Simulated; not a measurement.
# Ti2O4, r2SCAN: a self-consistent calculation at fixed positions

Program: an electronic-structure code (development build), plane waves with its own PAW datasets. The cell is strained, with displaced atoms. It was generated, and needn't be a real material.

## Input

Lengths are in Å, energies in eV and positions fractional. Keys for the starting density, mixing and convergence are left out.

```yaml
crystal:
  lattice:
    - [-1.88155199, 1.87610407, 4.71294882]
    - [1.87559018, -1.87353363, 4.70955745]
    - [1.87958062, 1.87156226, -4.71192713]
  atoms:
    - { symbol: Ti, position: [0.02099513, 0.00806886, 0.01854898], spin: 1.0 }
    - { symbol: Ti, position: [0.74349666, 0.24332776, 0.49019293], spin: 1.0 }
    - { symbol: O, position: [0.17075856, 0.17109601, 0.97532106] }
    - { symbol: O, position: [0.94001276, 0.41526654, 0.49707192] }
    - { symbol: O, position: [0.57501495, 0.07015183, 0.50730406] }
    - { symbol: O, position: [0.80427342, 0.81067792, 0.97768499] }
kpoints:
  mp_grid: { grid: [5, 5, 7], shift: [0.0, 0.5, 0.5] }
magnetization:
  spin_polarized: true
scf:
  occupations: { method: methfessel_paxton, width: 0.0725 }
hamiltonian:
  pseudopotentials: { kind: paw }
  xc: r2scan
basis:
  ecutwfc: 500
```

## Result

- Free energy: -7288.7669 eV per cell, -1214.7945 eV per atom (its zero depends on the PAW datasets)
- Energy extrapolated to zero smearing: -7288.7669 eV per cell
- Valence electrons: 48
- k-points at the start of the run: 88
- Spin: collinear, with every site's spin moment under 0.01 μB

Electrons near each atom are the smooth valence density's integral over a sphere (radii in Å: Ti 1.40, O 0.95). The spheres may overlap, only waves up to 11 Å⁻¹ are summed, and the values aren't ionic charges.

| Atom | Electrons |
|---|---|
| Ti 1 | 12.91 |
| Ti 2 | 13.09 |
| O 3 | 5.97 |
| O 4 | 5.93 |
| O 5 | 5.97 |
| O 6 | 5.90 |

Long-wave Fourier components of the smooth valence density, as its integral over the cell times exp(-iG·r), in electrons:

| h k l | d, Å | Re | Im |
|---|---|---|---|
| 1 1 -1 | 4.711 | -0.26 | -0.61 |
| 1 0 -1 | 3.490 | 11.6 | -12.1 |
| 0 1 0 | 3.487 | 12.6 | -12.7 |
| 1 0 0 | 3.483 | 11.7 | 11.2 |
| 0 1 -1 | 3.482 | 11.9 | 12.4 |
| 1 -1 0 | 2.654 | 0.03 | 0.42 |
| 0 0 1 | 2.651 | -0.12 | 0.18 |
| 2 1 -2 | 2.411 | -1.62 | -1.36 |
| 2 1 -1 | 2.408 | -0.94 | -0.12 |
| 1 2 -1 | 2.408 | -1.47 | -2.69 |
| 1 2 -2 | 2.407 | -1.95 | 2.30 |
| 2 2 -2 | 2.356 | 9.02 | -0.52 |
| 2 0 -1 | 2.314 | 1.34 | -0.36 |
| 0 2 -1 | 2.311 | 2.37 | -0.09 |

This state isn't known to be the ground state.
